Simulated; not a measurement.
# Te19MnHf4, a composed functional: a self-consistent calculation at fixed positions

Program: an electronic-structure code (development build), plane waves with its own PAW datasets. The cell is a crystal's, with a point defect. It was generated, and needn't be a real material.

## Input

Lengths are in Å, energies in eV and positions fractional. Keys for the starting density, mixing and convergence are left out.

```yaml
crystal:
  lattice:
    - [7.839936, 0.146603, -0.142351]
    - [1.82634, -6.946142, -0.062929]
    - [0.245889, -0.051808, -13.691005]
  atoms:
    - { symbol: Te, position: [0.31213, 0.677235, 0.752775] }
    - { symbol: Te, position: [0.842415, 0.671184, 0.750452] }
    - { symbol: Te, position: [0.180631, 0.324551, 0.243037] }
    - { symbol: Te, position: [0.658518, 0.336039, 0.249802] }
    - { symbol: Te, position: [0.117922, 0.585824, 0.565731] }
    - { symbol: Te, position: [0.609601, 0.582956, 0.571761] }
    - { symbol: Mn, position: [0.397171, 0.416181, 0.061262] }
    - { symbol: Te, position: [0.906011, 0.420021, 0.070036] }
    - { symbol: Te, position: [0.392601, 0.409835, 0.438276] }
    - { symbol: Te, position: [0.90365, 0.435745, 0.444216] }
    - { symbol: Te, position: [0.101077, 0.574471, 0.942597] }
    - { symbol: Te, position: [0.590771, 0.585682, 0.926102] }
    - { symbol: Hf, position: [0.146554, 0.385364, 0.750066] }
    - { symbol: Hf, position: [0.654273, 0.383196, 0.74884] }
    - { symbol: Hf, position: [0.334216, 0.636069, 0.248526] }
    - { symbol: Hf, position: [0.844254, 0.606583, 0.242323] }
    - { symbol: Te, position: [0.454841, 0.155491, 0.846246] }
    - { symbol: Te, position: [0.965714, 0.151637, 0.839688] }
    - { symbol: Te, position: [0.011437, 0.866322, 0.354337] }
    - { symbol: Te, position: [0.521803, 0.865675, 0.357751] }
    - { symbol: Te, position: [0.037646, 0.853888, 0.14549] }
    - { symbol: Te, position: [0.535961, 0.877068, 0.148763] }
    - { symbol: Te, position: [0.459275, 0.155818, 0.649499] }
    - { symbol: Te, position: [0.969118, 0.163622, 0.656078] }
kpoints:
  mp_grid: { grid: [3, 3, 2], shift: [0.0, 0.0, 0.0] }
magnetization:
  spin_polarized: false
scf:
  occupations: { method: fermi_dirac }
  lower_state_search: "off"
hamiltonian:
  pseudopotentials: { kind: paw }
  xc: { exchange: slater, correlation: none }
basis:
  ecutwfc: 420
```

## Result

- Free energy: -192020.5133 eV per cell, -8000.8547 eV per atom (its zero depends on the PAW datasets)
- Energy extrapolated to zero smearing: -192020.2682 eV per cell
- Valence electrons: 423
- k-points at the start of the run: 10
- Spin: not polarised

Electrons near each atom are the smooth valence density's integral over a sphere (radii in Å: Te 1.40, Mn 1.40, Hf 1.40). The spheres may overlap, only waves up to 11 Å⁻¹ are summed, and the values aren't ionic charges.

| Atom | Electrons |
|---|---|
| Te 1 | 14.16 |
| Te 2 | 14.18 |
| Te 3 | 14.12 |
| Te 4 | 14.16 |
| Te 5 | 14.10 |
| Te 6 | 14.06 |
| Mn 7 | 13.94 |
| Te 8 | 14.13 |
| Te 9 | 14.04 |
| Te 10 | 14.08 |
| Te 11 | 14.10 |
| Te 12 | 14.04 |
| Hf 13 | 24.29 |
| Hf 14 | 24.17 |
| Hf 15 | 23.99 |
| Hf 16 | 24.08 |
| Te 17 | 14.15 |
| Te 18 | 14.28 |
| Te 19 | 14.05 |
| Te 20 | 14.04 |
| Te 21 | 14.09 |
| Te 22 | 14.04 |
| Te 23 | 14.15 |
| Te 24 | 14.29 |

Long-wave Fourier components of the smooth valence density, as the integral over the cell of the density times exp(-iG·r), in electrons:

| h k l | d, Å | Re | Im |
|---|---|---|---|
| 0 0 1 | 13.684 | 0.08 | 4.26 |
| 1 0 0 | 7.616 | 3.82 | -5.92 |
| 0 1 0 | 6.979 | -126 | -2.36 |
| 0 0 2 | 6.842 | -109 | -6.25 |
| 1 0 1 | 6.750 | 1.10 | 0.91 |
| 1 0 -1 | 6.564 | 1.28 | -3.36 |
| 0 1 1 | 6.239 | 62.3 | -5.41 |
| 0 1 -1 | 6.195 | -64.7 | 6.03 |
| 1 1 0 | 5.883 | -5.52 | 1.96 |
| 1 1 1 | 5.470 | 2.08 | 2.58 |
| 1 1 -1 | 5.341 | -2.19 | -1.64 |
| 1 0 2 | 5.175 | -2.14 | -5.40 |
| 1 0 -2 | 5.008 | -3.48 | 2.39 |
| 0 1 2 | 4.907 | 6.67 | 8.87 |

This state isn't known to be the ground state. Spin polarisation was switched off, and a magnetic state may lie much lower.
